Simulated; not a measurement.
# InTiPt, r2SCAN: a self-consistent calculation at fixed positions

Program: an electronic-structure code (development build), plane waves with its own PAW datasets. The cell is a known structure type with other elements put in, then strained and with its atoms displaced. It was generated, and needn't be a real material.

## Input

Lengths are in Å, energies in eV and positions fractional. Keys for the starting density, mixing and convergence are left out.

```yaml
crystal:
  lattice:
    - [0.072675, 3.055039, 2.899649]
    - [3.187319, 0.03079, 2.941533]
    - [3.208693, 3.118297, 0.009416]
  atoms:
    - { symbol: In, position: [0.484944, 0.492224, 0.514363] }
    - { symbol: Ti, position: [0.010678, 0.988602, 0.009464] }
    - { symbol: Pt, position: [0.24241, 0.256877, 0.249786] }
kpoints:
  mp_grid: { grid: [5, 5, 5], shift: [0.5, 0.5, 0.0] }
magnetization:
  spin_polarized: false
scf:
  occupations: { method: fermi_dirac }
  lower_state_search: "off"
hamiltonian:
  pseudopotentials: { kind: paw }
  xc: r2scan
basis:
  ecutwfc: 500
```

## Result

- Free energy: -20654.8581 eV per cell, -6884.9527 eV per atom (its zero depends on the PAW datasets)
- Energy extrapolated to zero smearing: -20654.7885 eV per cell
- Valence electrons: 43
- k-points at the start of the run: 63
- Spin: not polarised

Electrons near each atom are the smooth valence density's integral over a sphere (radii in Å: In 1.40, Ti 1.40, Pt 1.40). The spheres may overlap, only waves up to 11 Å⁻¹ are summed, and the values aren't ionic charges.

| Atom | Electrons |
|---|---|
| In 1 | 11.82 |
| Ti 2 | 10.87 |
| Pt 3 | 17.36 |

Long-wave Fourier components of the smooth valence density, as its integral over the cell times exp(-iG·r), in electrons:

| h k l | d, Å | Re | Im |
|---|---|---|---|
| 1 1 1 | 3.555 | -0.57 | 11.6 |
| 0 0 1 | 3.542 | -0.44 | -12.2 |
| 0 1 0 | 3.514 | -1.05 | -12.2 |
| 1 0 0 | 3.449 | 0.14 | -13.6 |
| 0 1 1 | 3.160 | 4.06 | 0.24 |
| 1 0 1 | 3.070 | 3.92 | -1.44 |
| 1 1 0 | 2.915 | 3.73 | 1.05 |
| 1 1 2 | 2.236 | 18.5 | -0.78 |
| 1 -1 0 | 2.169 | 17.8 | 0.16 |
| 1 2 1 | 2.161 | 17.7 | 0.35 |
| 0 1 -1 | 2.126 | 17.2 | 1.08 |
| 1 0 -1 | 2.125 | 17.2 | 1.23 |
| 2 1 1 | 2.102 | 17.0 | 0.49 |
| 1 2 2 | 1.909 | -0.11 | -5.96 |

This state isn't known to be the ground state.
